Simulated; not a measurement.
# Hf2Si2Se2, r2SCAN0: a self-consistent calculation at fixed positions

Program: an electronic-structure code (development build), plane waves with its own PAW datasets. The cell is strained, with displaced atoms. It was generated, and needn't be a real material.

## Input

Lengths are in Å, energies in eV and positions fractional. Keys for the starting density, mixing and convergence are left out.

```yaml
crystal:
  lattice:
    - [3.635504, 0.047497, 0.023]
    - [0.047497, 3.657261, 0.007643]
    - [0.052716, 0.017518, 8.336894]
  atoms:
    - { symbol: Hf, position: [0.951902, 0.535796, 0.265956] }
    - { symbol: Hf, position: [0.503453, 0.023436, 0.730558] }
    - { symbol: Si, position: [0.962528, 0.978007, 0.037653] }
    - { symbol: Si, position: [0.476285, 0.515451, 0.001108] }
    - { symbol: Se, position: [0.048935, 0.516612, 0.635927] }
    - { symbol: Se, position: [0.505769, 0.949558, 0.410393] }
kpoints:
  mp_grid: { grid: [3, 3, 1], shift: [0, 0, 0] }
magnetization:
  spin_polarized: false
scf:
  occupations: { method: fermi_dirac }
hamiltonian:
  pseudopotentials: { kind: paw }
  xc: r2scan0
basis:
  ecutwfc: 500
```

## Result

The hybrid ran on the mesh above. Its free energy and density were then corrected to a 5×5×2 mesh, by adding the change that an r2SCAN run showed between the two meshes.

- Free energy: -43695.1300 eV per cell, -7282.5217 eV per atom (its zero depends on the PAW datasets)
- Valence electrons: 92
- k-points at the start of the run: 5
- Spin: not polarised

Electrons near each atom are the smooth valence density's integral over a sphere (radii in Å: Hf 1.40, Si 1.40, Se 1.40). The spheres may overlap, only waves up to 11 Å⁻¹ are summed, and the values aren't ionic charges.

| Atom | Electrons |
|---|---|
| Hf 1 | 24.00 |
| Hf 2 | 23.93 |
| Si 3 | 3.55 |
| Si 4 | 3.45 |
| Se 5 | 15.38 |
| Se 6 | 15.35 |

Long-wave Fourier components of the smooth valence density, as its integral over the cell times exp(-iG·r), in electrons:

| h k l | d, Å | Re | Im |
|---|---|---|---|
| 0 0 1 | 8.336 | -21.3 | 2.42 |
| 0 0 2 | 4.168 | -32.5 | -3.00 |
| 0 1 0 | 3.656 | -0.29 | 7.02 |
| 1 0 0 | 3.634 | -1.43 | 3.11 |
| 0 1 1 | 3.353 | 5.71 | 17.6 |
| 1 0 1 | 3.347 | 11.1 | -20.2 |
| 0 1 -1 | 3.344 | -10.2 | -24.7 |
| 1 0 -1 | 3.316 | -5.08 | 23.1 |
| 0 0 3 | 2.779 | 21.8 | -4.84 |
| 1 0 2 | 2.756 | -9.63 | -16.9 |
| 0 1 2 | 2.754 | 2.38 | 11.8 |
| 0 1 -2 | 2.743 | 8.52 | -11.4 |
| 1 0 -2 | 2.722 | -1.03 | 7.87 |
| 1 1 0 | 2.612 | -48.5 | 2.95 |

This state isn't known to be the ground state.
